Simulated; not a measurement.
# NaCl6YCs2, r2SCAN: a self-consistent calculation at fixed positions

Program: an electronic-structure code (development build), plane waves with its own PAW datasets. The cell is a known structure type with other elements put in, then strained and with its atoms displaced. It was generated, and needn't be a real material.

## Input

Lengths are in Å, energies in eV and positions fractional. Keys for the starting density, mixing and convergence are left out.

```yaml
crystal:
  lattice:
    - [-0.088978, 5.490652, 5.654498]
    - [5.522806, -0.132191, 5.69771]
    - [5.52524, 5.536297, -0.134624]
  atoms:
    - { symbol: Na, position: [0.493515, 0.49184, 0.524115] }
    - { symbol: Cl, position: [0.755192, 0.235266, 0.234211] }
    - { symbol: Cl, position: [0.247259, 0.765579, 0.256847] }
    - { symbol: Cl, position: [0.271296, 0.738349, 0.763748] }
    - { symbol: Cl, position: [0.781032, 0.227479, 0.769339] }
    - { symbol: Cl, position: [0.248248, 0.244588, 0.754275] }
    - { symbol: Cl, position: [0.728935, 0.757685, 0.243525] }
    - { symbol: "Y", position: [0.967748, 0.022151, 0.975701] }
    - { symbol: Cs, position: [0.246213, 0.238152, 0.24125] }
    - { symbol: Cs, position: [0.730586, 0.779395, 0.732083] }
kpoints:
  mp_grid: { grid: [3, 3, 3], shift: [0.0, 0.0, 0.5] }
magnetization:
  spin_polarized: false
scf:
  occupations: { method: fermi_dirac, width: 0.0742 }
  lower_state_search: "off"
hamiltonian:
  pseudopotentials: { kind: paw }
  xc: r2scan
basis:
  ecutwfc: 500
```

## Result

- Free energy: -23244.2001 eV per cell, -2324.4200 eV per atom (its zero depends on the PAW datasets)
- Energy extrapolated to zero smearing: -23244.2001 eV per cell
- Valence electrons: 80
- k-points at the start of the run: 14
- Spin: not polarised

Electrons near each atom are the smooth valence density's integral over a sphere (radii in Å: Na 1.40, Cl 1.28, Y 1.40, Cs 1.40). The spheres may overlap, only waves up to 11 Å⁻¹ are summed, and the values aren't ionic charges.

| Atom | Electrons |
|---|---|
| Na 1 | 8.19 |
| Cl 2 | 6.23 |
| Cl 3 | 6.19 |
| Cl 4 | 6.22 |
| Cl 5 | 6.40 |
| Cl 6 | 6.21 |
| Cl 7 | 6.20 |
| Y 8 | 8.88 |
| Cs 9 | 6.66 |
| Cs 10 | 6.66 |

Long-wave Fourier components of the smooth valence density, as the integral over the cell of the density times exp(-iG·r), in electrons:

| h k l | d, Å | Re | Im |
|---|---|---|---|
| 0 0 1 | 6.566 | 2.35 | 2.29 |
| 0 1 0 | 6.566 | 4.49 | -1.46 |
| 1 0 0 | 6.500 | -0.25 | 1.02 |
| 1 1 1 | 6.363 | 1.28 | 1.98 |
| 1 1 0 | 5.741 | 15.4 | -0.54 |
| 1 0 1 | 5.577 | 15.2 | 2.11 |
| 0 1 1 | 5.567 | 15.5 | -2.84 |
| 0 1 -1 | 4.065 | 13.2 | -1.98 |
| 1 0 -1 | 4.030 | 13.5 | 1.87 |
| 1 -1 0 | 3.972 | 13.2 | 6.83 |
| 1 2 1 | 3.964 | 13.3 | -1.86 |
| 2 1 1 | 3.938 | 13.0 | 4.39 |
| 1 1 2 | 3.909 | 13.1 | 5.38 |
| 1 1 -1 | 3.484 | 0.69 | -2.31 |

This state isn't known to be the ground state.
